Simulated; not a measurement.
# Ca2C2O6, PBE: a self-consistent calculation at fixed positions

Program: an electronic-structure code (development build), plane waves with its own PAW datasets. The cell is strained, with displaced atoms. It was generated, and needn't be a real material.

## Input

Lengths are in Å, energies in eV and positions fractional. Keys for the starting density, mixing and convergence are left out.

```yaml
crystal:
  lattice:
    - [2.539753, 4.405239, -0.001068]
    - [-2.546411, 4.409083, -0.001684]
    - [-2.543476, 1.469126, 5.914065]
  atoms:
    - { symbol: Ca, position: [0.00932, 0.98486, 0.002451] }
    - { symbol: Ca, position: [0.509883, 0.991105, 0.514316] }
    - { symbol: C, position: [0.23245, 0.499173, 0.751039] }
    - { symbol: C, position: [0.725963, 0.471565, 0.272528] }
    - { symbol: O, position: [0.529525, 0.229144, 0.750509] }
    - { symbol: O, position: [0.227793, 0.784464, 0.734734] }
    - { symbol: O, position: [0.966137, 0.523008, 0.732752] }
    - { symbol: O, position: [0.503149, 0.745225, 0.24071] }
    - { symbol: O, position: [0.763191, 0.238188, 0.237964] }
    - { symbol: O, position: [0.001528, 0.497123, 0.246428] }
kpoints:
  mp_grid: { grid: [4, 5, 3], shift: [0.0, 0.5, 0.0] }
magnetization:
  spin_polarized: false
scf:
  occupations: { method: gaussian, width: 0.0398 }
  lower_state_search: "off"
hamiltonian:
  pseudopotentials: { kind: paw }
  xc: pbe
basis:
  ecutwfc: 420
```

## Result

- Free energy: -7545.7793 eV per cell, -754.5779 eV per atom (its zero depends on the PAW datasets)
- Energy extrapolated to zero smearing: -7545.7793 eV per cell
- Valence electrons: 64
- k-points at the start of the run: 31
- Spin: not polarised

Electrons near each atom are the smooth valence density's integral over a sphere (radii in Å: Ca 1.40, C 1.06, O 0.95). The spheres may overlap, only waves up to 11 Å⁻¹ are summed, and the values aren't ionic charges.

| Atom | Electrons |
|---|---|
| Ca 1 | 8.46 |
| Ca 2 | 8.48 |
| C 3 | 5.00 |
| C 4 | 6.04 |
| O 5 | 5.75 |
| O 6 | 5.80 |
| O 7 | 5.93 |
| O 8 | 6.07 |
| O 9 | 6.06 |
| O 10 | 5.75 |

Long-wave Fourier components of the smooth valence density, as the integral over the cell of the density times exp(-iG·r), in electrons:

| h k l | d, Å | Re | Im |
|---|---|---|---|
| 0 0 1 | 5.915 | -0.65 | 0.51 |
| 1 1 0 | 4.278 | 0.82 | -0.40 |
| 0 1 1 | 4.278 | -0.50 | 1.91 |
| 1 0 0 | 4.273 | 1.12 | 2.16 |
| 0 1 0 | 3.949 | 0.26 | 1.16 |
| 1 1 1 | 3.946 | -0.69 | -1.09 |
| 1 0 -1 | 3.944 | -0.33 | -0.42 |
| 1 1 -1 | 3.127 | 24.4 | 1.50 |
| 0 1 2 | 3.126 | 23.8 | -0.04 |
| 1 0 1 | 3.125 | 22.2 | -0.22 |
| 0 0 2 | 2.957 | -19.4 | -3.75 |
| 0 1 -1 | 2.765 | 1.46 | -2.03 |
| 1 1 2 | 2.763 | -0.74 | 1.36 |
| 1 0 -2 | 2.763 | -0.31 | -1.63 |

This state isn't known to be the ground state.
